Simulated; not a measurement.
# Ca2ZrTeCl6, a composed functional: a self-consistent calculation at fixed positions

Program: an electronic-structure code (development build), plane waves with its own PAW datasets. The cell is a known structure type with other elements put in, at an estimated volume. It was generated, and needn't be a real material.

## Input

Lengths are in Å, energies in eV and positions fractional. Keys for the starting density, mixing and convergence are left out.

```yaml
crystal:
  lattice:
    - [6.789259, 0.0, 0.0]
    - [-3.394629, 5.879679, 0.0]
    - [-3.394629, 1.959893, 6.058967]
  atoms:
    - { symbol: Ca, position: [0.29, 0.71, 0.87] }
    - { symbol: Ca, position: [0.76, 0.24, 0.28] }
    - { symbol: Zr, position: [0.993, 0.007, 0.979] }
    - { symbol: Te, position: [0.5, 0.5, 0.5] }
    - { symbol: Cl, position: [0.126, 0.278, 0.231] }
    - { symbol: Cl, position: [0.722, 0.617, 0.231] }
    - { symbol: Cl, position: [0.383, 0.874, 0.231] }
    - { symbol: Cl, position: [0.228, 0.386, 0.728] }
    - { symbol: Cl, position: [0.614, 0.114, 0.728] }
    - { symbol: Cl, position: [0.886, 0.772, 0.728] }
kpoints:
  mp_grid: { grid: [2, 2, 2], shift: [0, 0, 0] }
magnetization:
  spin_polarized: false
scf:
  occupations: { method: fermi_dirac }
hamiltonian:
  pseudopotentials: { kind: paw }
  xc: { preset: r2scan0, exx: 0.091 }
basis:
  ecutwfc: 500
```

## Result

The hybrid ran on the mesh above. Its free energy and density were then corrected to a 3×3×3 mesh, by adding the change that an r2SCAN run showed between the two meshes.

- Free energy: -21344.4568 eV per cell, -2134.4457 eV per atom (its zero depends on the PAW datasets)
- Valence electrons: 90
- k-points at the start of the run: 4
- Spin: not polarised

Electrons near each atom are the smooth valence density's integral over a sphere (radii in Å: Ca 1.40, Zr 1.40, Te 1.40, Cl 1.28). The spheres may overlap, only waves up to 11 Å⁻¹ are summed, and the values aren't ionic charges.

| Atom | Electrons |
|---|---|
| Ca 1 | 8.44 |
| Ca 2 | 8.46 |
| Zr 3 | 9.96 |
| Te 4 | 14.35 |
| Cl 5 | 6.35 |
| Cl 6 | 6.35 |
| Cl 7 | 6.35 |
| Cl 8 | 6.33 |
| Cl 9 | 6.33 |
| Cl 10 | 6.33 |

Long-wave Fourier components of the smooth valence density, as its integral over the cell times exp(-iG·r), in electrons:

| h k l | d, Å | Re | Im |
|---|---|---|---|
| 0 0 1 | 6.059 | -0.32 | -0.71 |
| 1 -1 -1 | 5.594 | -6.00 | -0.20 |
| 0 1 0 | 5.594 | -6.00 | -0.20 |
| 1 0 0 | 5.594 | -6.00 | 0.20 |
| 1 0 -1 | 4.937 | 11.3 | -7.78 |
| 0 1 1 | 4.937 | 11.3 | 7.78 |
| 1 -1 0 | 4.937 | 11.3 | 7.78 |
| 1 -1 -2 | 3.595 | 24.2 | 4.58 |
| 0 1 -1 | 3.595 | 24.2 | 4.58 |
| 1 0 1 | 3.595 | 24.2 | -4.58 |
| 1 1 0 | 3.395 | 17.5 | 0.20 |
| 1 -2 -1 | 3.395 | 17.5 | 0.20 |
| 2 -1 -1 | 3.395 | 17.5 | -0.20 |
| 1 0 -2 | 3.092 | -7.16 | -4.90 |

This state isn't known to be the ground state.
